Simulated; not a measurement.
# Sr6H6Br6, r2SCAN: a self-consistent calculation at fixed positions

Program: an electronic-structure code (development build), plane waves with its own PAW datasets. The cell is a slab in vacuum. It was generated, and needn't be a real material.

## Input

Lengths are in Å, energies in eV and positions fractional. Keys for the starting density, mixing and convergence are left out.

```yaml
crystal:
  lattice:
    - [7.241673, 0.0, 0.0]
    - [-0.105274, -4.262853, 0.0]
    - [0.0, 0.0, 25.18235197]
  atoms:
    - { symbol: Sr, position: [0.160216, 0.469002, 0.37132477] }
    - { symbol: Sr, position: [0.142922, 0.470013, 0.53200227] }
    - { symbol: Sr, position: [0.142073, 0.424783, 0.70113691] }
    - { symbol: Sr, position: [0.821682, 0.958974, 0.28800143] }
    - { symbol: Sr, position: [0.85251, 0.970965, 0.45241577] }
    - { symbol: Sr, position: [0.833444, 0.910902, 0.61417083] }
    - { symbol: H, position: [0.013045, 0.973325, 0.36998625] }
    - { symbol: H, position: [0.95422, 0.938759, 0.53414673] }
    - { symbol: H, position: [0.02708, 0.943567, 0.71464453] }
    - { symbol: H, position: [0.98056, 0.510041, 0.28620669] }
    - { symbol: H, position: [0.038552, 0.525441, 0.44729338] }
    - { symbol: H, position: [0.969842, 0.454536, 0.61172458] }
    - { symbol: Br, position: [0.694802, 0.473089, 0.37219196] }
    - { symbol: Br, position: [0.636648, 0.467625, 0.53638794] }
    - { symbol: Br, position: [0.678454, 0.464378, 0.7031145] }
    - { symbol: Br, position: [0.303489, 0.991493, 0.28535547] }
    - { symbol: Br, position: [0.316175, 0.01034, 0.45451319] }
    - { symbol: Br, position: [0.2823, 0.971427, 0.61614842] }
kpoints:
  mp_grid: { grid: [3, 4, 1], shift: [0.0, 0.5, 0.0] }
magnetization:
  spin_polarized: false
scf:
  occupations: { method: fermi_dirac }
hamiltonian:
  pseudopotentials: { kind: paw }
  xc: r2scan
basis:
  ecutwfc: 500
```

## Result

- Free energy: -38208.3799 eV per cell, -2122.6878 eV per atom (its zero depends on the PAW datasets)
- Energy extrapolated to zero smearing: -38208.3799 eV per cell
- Valence electrons: 108
- k-points at the start of the run: 6
- Spin: not polarised

Electrons near each atom are the smooth valence density's integral over a sphere (radii in Å: Sr 1.40, H 0.66, Br 1.40). The spheres may overlap, only waves up to 11 Å⁻¹ are summed, and the values aren't ionic charges.

| Atom | Electrons |
|---|---|
| Sr 1 | 8.06 |
| Sr 2 | 8.05 |
| Sr 3 | 7.98 |
| Sr 4 | 7.98 |
| Sr 5 | 8.05 |
| Sr 6 | 8.05 |
| H 7 | 0.69 |
| H 8 | 0.72 |
| H 9 | 0.67 |
| H 10 | 0.66 |
| H 11 | 0.72 |
| H 12 | 0.70 |
| Br 13 | 6.17 |
| Br 14 | 6.13 |
| Br 15 | 6.09 |
| Br 16 | 6.10 |
| Br 17 | 6.16 |
| Br 18 | 6.16 |

Long-wave Fourier components of the smooth valence density, as the integral over the cell of the density times exp(-iG·r), in electrons:

| h k l | d, Å | Re | Im |
|---|---|---|---|
| 0 0 1 | 25.182 | -69.4 | -2.81 |
| 0 0 2 | 12.591 | 1.72 | 0.70 |
| 0 0 3 | 8.394 | 21.0 | 2.09 |
| 1 0 0 | 7.239 | 19.4 | -0.08 |
| 1 0 1 | 6.958 | -11.7 | 0.63 |
| 1 0 -1 | 6.958 | -13.4 | 0.30 |
| 0 0 4 | 6.296 | 0.70 | -0.68 |
| 1 0 2 | 6.276 | 0.13 | -0.84 |
| 1 0 -2 | 6.276 | 0.09 | -1.31 |
| 1 0 3 | 5.482 | 2.91 | 0.10 |
| 1 0 -3 | 5.482 | 6.75 | 1.97 |
| 0 0 5 | 5.037 | -13.1 | -1.33 |
| 1 0 4 | 4.751 | 0.38 | 0.55 |
| 1 0 -4 | 4.751 | -2.84 | -1.88 |

This state isn't known to be the ground state.
